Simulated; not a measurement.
# Br8Cu2Os4, r2SCAN: a self-consistent calculation at fixed positions

Program: an electronic-structure code (development build), plane waves with its own PAW datasets. The cell is a known structure type with other elements put in, at an estimated volume. It was generated, and needn't be a real material.

## Input

Lengths are in Å, energies in eV and positions fractional. Keys for the starting density, mixing and convergence are left out.

```yaml
crystal:
  lattice:
    - [0.0, 6.7841, 0.0]
    - [7.321398, -3.39205, 0.0]
    - [0.0, 0.0, -6.774674]
  atoms:
    - { symbol: Br, position: [0.1496, 0.2992, 0.0] }
    - { symbol: Br, position: [0.3504, 0.7008, 0.5] }
    - { symbol: Br, position: [0.8504, 0.7008, 0.0] }
    - { symbol: Br, position: [0.6496, 0.2992, 0.5] }
    - { symbol: Br, position: [0.234, 0.0, 0.768] }
    - { symbol: Br, position: [0.266, 0.0, 0.268] }
    - { symbol: Br, position: [0.766, 0.0, 0.232] }
    - { symbol: Br, position: [0.734, 0.0, 0.732] }
    - { symbol: Cu, position: [0.0, 0.0, 0.0] }
    - { symbol: Cu, position: [0.5, 0.0, 0.5] }
    - { symbol: Os, position: [0.3584, 0.7168, 0.0] }
    - { symbol: Os, position: [0.1416, 0.2832, 0.5] }
    - { symbol: Os, position: [0.6416, 0.2832, 0.0] }
    - { symbol: Os, position: [0.8584, 0.7168, 0.5] }
kpoints:
  mp_grid: { grid: [3, 3, 3], shift: [0.0, 0.5, 0.0] }
magnetization:
  spin_polarized: false
scf:
  occupations: { method: fermi_dirac }
  lower_state_search: "off"
hamiltonian:
  pseudopotentials: { kind: paw }
  xc: r2scan
basis:
  ecutwfc: 500
```

## Result

- Free energy: -81166.8327 eV per cell, -5797.6309 eV per atom (its zero depends on the PAW datasets)
- Energy extrapolated to zero smearing: -81166.2834 eV per cell
- Valence electrons: 158
- k-points at the start of the run: 8
- Spin: not polarised

Electrons near each atom are the smooth valence density's integral over a sphere (radii in Å: Br 1.40, Cu 1.40, Os 1.40). The spheres may overlap, only waves up to 11 Å⁻¹ are summed, and the values aren't ionic charges.

| Atom | Electrons |
|---|---|
| Br 1 | 6.14 |
| Br 2 | 6.14 |
| Br 3 | 6.14 |
| Br 4 | 6.14 |
| Br 5 | 6.21 |
| Br 6 | 6.21 |
| Br 7 | 6.21 |
| Br 8 | 6.21 |
| Cu 9 | 19.43 |
| Cu 10 | 19.43 |
| Os 11 | 14.13 |
| Os 12 | 14.13 |
| Os 13 | 14.13 |
| Os 14 | 14.13 |

Long-wave Fourier components of the smooth valence density, as its integral over the cell times exp(-iG·r), in electrons:

| h k l | d, Å | Re | Im |
|---|---|---|---|
| 0 1 0 | 7.321 | 40.7 | 0.00 |
| 1 0 1 | 4.556 | 13.8 | 0.00 |
| 1 0 -1 | 4.556 | 13.8 | 0.00 |
| 1 -1 1 | 4.556 | 13.8 | 0.00 |
| 1 -1 -1 | 4.556 | 13.8 | 0.00 |
| 0 2 0 | 3.661 | -5.18 | 0.00 |
| 1 1 1 | 3.420 | 53.7 | 0.00 |
| 1 1 -1 | 3.420 | 53.7 | 0.00 |
| 1 -2 1 | 3.420 | 53.7 | 0.00 |
| 1 -2 -1 | 3.420 | 53.7 | 0.00 |
| 2 -1 0 | 3.392 | 71.1 | 0.00 |
| 0 0 2 | 3.387 | 71.1 | 0.00 |
| 2 0 0 | 3.078 | 6.62 | 0.00 |
| 2 -2 0 | 3.078 | 6.62 | 0.00 |

This state isn't known to be the ground state.
